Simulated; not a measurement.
# Sb4Ag2Ce2, PBE: a self-consistent calculation at fixed positions

Program: an electronic-structure code (development build), plane waves with its own PAW datasets. The cell is strained, with displaced atoms. It was generated, and needn't be a real material.

## Input

Lengths are in Å, energies in eV and positions fractional. Keys for the starting density, mixing and convergence are left out.

```yaml
crystal:
  lattice:
    - [4.245248, 0.001977, -0.005306]
    - [0.001977, 4.256384, -0.00856]
    - [-0.013037, -0.021031, 10.454405]
  atoms:
    - { symbol: Sb, position: [0.785094, 0.245345, 0.010853] }
    - { symbol: Sb, position: [0.233463, 0.781406, 0.001399] }
    - { symbol: Ag, position: [0.771622, 0.27914, 0.51159] }
    - { symbol: Ag, position: [0.292998, 0.773355, 0.50342] }
    - { symbol: Sb, position: [0.246735, 0.236465, 0.659712] }
    - { symbol: Sb, position: [0.77289, 0.711881, 0.305325] }
    - { symbol: Ce, position: [0.30023, 0.276866, 0.240966] }
    - { symbol: Ce, position: [0.781031, 0.758763, 0.770316] }
kpoints:
  mp_grid: { grid: [4, 4, 2], shift: [0.5, 0.5, 0.0] }
magnetization:
  spin_polarized: false
scf:
  occupations: { method: fermi_dirac }
  lower_state_search: "off"
hamiltonian:
  pseudopotentials: { kind: paw }
  xc: pbe
basis:
  ecutwfc: 420
```

## Result

- Free energy: -54274.2478 eV per cell, -6784.2810 eV per atom (its zero depends on the PAW datasets)
- Energy extrapolated to zero smearing: -54274.0410 eV per cell
- Valence electrons: 122
- k-points at the start of the run: 16
- Spin: not polarised

Electrons near each atom are the smooth valence density's integral over a sphere (radii in Å: Sb 1.40, Ag 1.40, Ce 1.40). The spheres may overlap, only waves up to 11 Å⁻¹ are summed, and the values aren't ionic charges.

| Atom | Electrons |
|---|---|
| Sb 1 | 13.24 |
| Sb 2 | 13.24 |
| Ag 3 | 18.23 |
| Ag 4 | 18.20 |
| Sb 5 | 13.41 |
| Sb 6 | 13.30 |
| Ce 7 | 9.46 |
| Ce 8 | 9.37 |

Long-wave Fourier components of the smooth valence density, as its integral over the cell times exp(-iG·r), in electrons:

| h k l | d, Å | Re | Im |
|---|---|---|---|
| 0 0 1 | 10.454 | -18.6 | -0.84 |
| 0 0 2 | 5.227 | 25.8 | -7.05 |
| 0 1 0 | 4.256 | -0.56 | -0.33 |
| 1 0 0 | 4.245 | 2.60 | 0.28 |
| 0 1 -1 | 3.948 | -2.63 | -2.15 |
| 1 0 -1 | 3.937 | -1.47 | 0.03 |
| 0 1 1 | 3.937 | 9.25 | 6.86 |
| 1 0 1 | 3.930 | 11.1 | 4.01 |
| 0 0 3 | 3.485 | 7.55 | 8.40 |
| 0 1 -2 | 3.307 | 22.8 | -1.07 |
| 1 0 -2 | 3.299 | 15.0 | -4.02 |
| 0 1 2 | 3.294 | -15.3 | -4.72 |
| 1 0 2 | 3.291 | -13.4 | -2.50 |
| 1 1 0 | 3.007 | 15.1 | -10.2 |

This state isn't known to be the ground state.
